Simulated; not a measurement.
# PdSbMn, r2SCAN with spin-orbit coupling: a self-consistent calculation at fixed positions

Program: an electronic-structure code (development build), plane waves with its own PAW datasets. The cell is a known structure type with other elements put in, at an estimated volume. It was generated, and needn't be a real material.

## Input

Lengths are in Å, energies in eV and positions fractional. Keys for the starting density, mixing and convergence are left out.

```yaml
crystal:
  lattice:
    - [0.0, 3.070387, 3.070387]
    - [3.070387, 0.0, 3.070387]
    - [3.070387, 3.070387, 0.0]
  atoms:
    - { symbol: Pd, position: [0.25, 0.25, 0.25] }
    - { symbol: Sb, position: [0.0, 0.0, 0.0] }
    - { symbol: Mn, position: [0.5, 0.5, 0.5] }
kpoints:
  mp_grid: { grid: [5, 5, 5], shift: [0.0, 0.0, 0.0] }
magnetization:
  noncollinear: true
  spin_orbit: true
scf:
  occupations: { method: methfessel_paxton, width: 0.0556 }
hamiltonian:
  pseudopotentials: { kind: paw_fr }
  xc: r2scan
basis:
  ecutwfc: 500
```

## Result

- Free energy: -17367.7227 eV per cell, -5789.2409 eV per atom (its zero depends on the PAW datasets)
- Energy extrapolated to zero smearing: -17367.7221 eV per cell
- Valence electrons: 48
- k-points at the start of the run: 10
- Spin: spinor wavefunctions, with every site's spin moment under 0.01 μB

Electrons near each atom are the smooth valence density's integral over a sphere (radii in Å: Pd 1.40, Sb 1.40, Mn 1.40). The spheres may overlap, only waves up to 11 Å⁻¹ are summed, and the values aren't ionic charges.

| Atom | Electrons |
|---|---|
| Pd 1 | 17.60 |
| Sb 2 | 13.17 |
| Mn 3 | 14.20 |

Long-wave Fourier components of the smooth valence density, as its integral over the cell times exp(-iG·r), in electrons:

| h k l | d, Å | Re | Im |
|---|---|---|---|
| 0 0 1 | 3.545 | -1.35 | -13.1 |
| 0 1 0 | 3.545 | -1.35 | -13.1 |
| 1 0 0 | 3.545 | -1.35 | -13.1 |
| 1 1 1 | 3.545 | -1.35 | 13.1 |
| 0 1 1 | 3.070 | 7.69 | 0.00 |
| 1 0 1 | 3.070 | 7.69 | 0.00 |
| 1 1 0 | 3.070 | 7.69 | 0.00 |
| 0 1 -1 | 2.171 | 22.8 | 0.00 |
| 1 0 -1 | 2.171 | 22.8 | 0.00 |
| 1 1 2 | 2.171 | 22.8 | 0.00 |
| 1 2 1 | 2.171 | 22.8 | 0.00 |
| 1 -1 0 | 2.171 | 22.8 | 0.00 |
| 2 1 1 | 2.171 | 22.8 | 0.00 |
| 0 1 2 | 1.851 | -1.65 | 6.41 |

A later search on this cell and these settings reached a lower state, so the state above isn't the ground state.
